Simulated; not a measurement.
# Ba2Zn2S2O2, r2SCAN: a self-consistent calculation at fixed positions

Program: an electronic-structure code (development build), plane waves with its own PAW datasets. The cell is a known structure type with other elements put in, at an estimated volume, with no exact symmetry. It was generated, and needn't be a real material.

## Input

Lengths are in Å, energies in eV and positions fractional. Keys for the starting density, mixing and convergence are left out.

```yaml
crystal:
  lattice:
    - [3.90107706, 0.03632966, -0.04734406]
    - [1.89160462, -6.27100239, 0.11698334]
    - [0.07310307, 0.13388056, -6.0115782]
  atoms:
    - { symbol: Ba, position: [0.407533, 0.215538, 0.762271] }
    - { symbol: Ba, position: [0.60191, 0.787532, 0.261545] }
    - { symbol: Zn, position: [0.105173, 0.813984, 0.754322] }
    - { symbol: Zn, position: [0.881781, 0.206245, 0.247214] }
    - { symbol: S, position: [0.690779, 0.603002, 0.750174] }
    - { symbol: S, position: [0.310074, 0.394697, 0.253757] }
    - { symbol: O, position: [0.003232, 0.986672, 0.006668] }
    - { symbol: O, position: [0.982273, 0.995899, 0.507301] }
kpoints:
  mp_grid: { grid: [5, 3, 3], shift: [0.5, 0.0, 0.5] }
magnetization:
  spin_polarized: false
scf:
  occupations: { method: fermi_dirac }
  lower_state_search: "off"
hamiltonian:
  pseudopotentials: { kind: paw }
  xc: r2scan
basis:
  ecutwfc: 500
```

## Result

- Free energy: -21539.8715 eV per cell, -2692.4839 eV per atom (its zero depends on the PAW datasets)
- Energy extrapolated to zero smearing: -21539.8715 eV per cell
- Valence electrons: 68
- k-points at the start of the run: 23
- Spin: not polarised

Electrons near each atom are the smooth valence density's integral over a sphere (radii in Å: Ba 1.40, Zn 1.40, S 1.32, O 0.95). The spheres may overlap, only waves up to 11 Å⁻¹ are summed, and the values aren't ionic charges.

| Atom | Electrons |
|---|---|
| Ba 1 | 7.40 |
| Ba 2 | 7.40 |
| Zn 3 | 12.03 |
| Zn 4 | 11.69 |
| S 5 | 5.46 |
| S 6 | 5.49 |
| O 7 | 5.75 |
| O 8 | 5.70 |

Long-wave Fourier components of the smooth valence density, as the integral over the cell of the density times exp(-iG·r), in electrons:

| h k l | d, Å | Re | Im |
|---|---|---|---|
| 0 1 0 | 6.284 | 13.9 | 0.12 |
| 0 0 1 | 6.006 | 0.39 | 0.04 |
| 0 1 -1 | 4.441 | 12.7 | -1.42 |
| 0 1 1 | 4.249 | -12.4 | 0.67 |
| 1 0 0 | 3.744 | 13.8 | 1.30 |
| 1 1 0 | 3.706 | 17.1 | 0.93 |
| 1 0 1 | 3.229 | 10.3 | -0.57 |
| 1 1 1 | 3.167 | -7.71 | 0.44 |
| 0 2 0 | 3.142 | -9.19 | 2.88 |
| 1 1 -1 | 3.141 | 8.45 | -0.44 |
| 1 0 -1 | 3.127 | -9.57 | -1.29 |
| 0 0 2 | 3.003 | -19.7 | 0.49 |
| 1 -1 0 | 2.880 | 9.77 | -0.79 |
| 0 2 -1 | 2.836 | 2.29 | -1.03 |

This state isn't known to be the ground state.
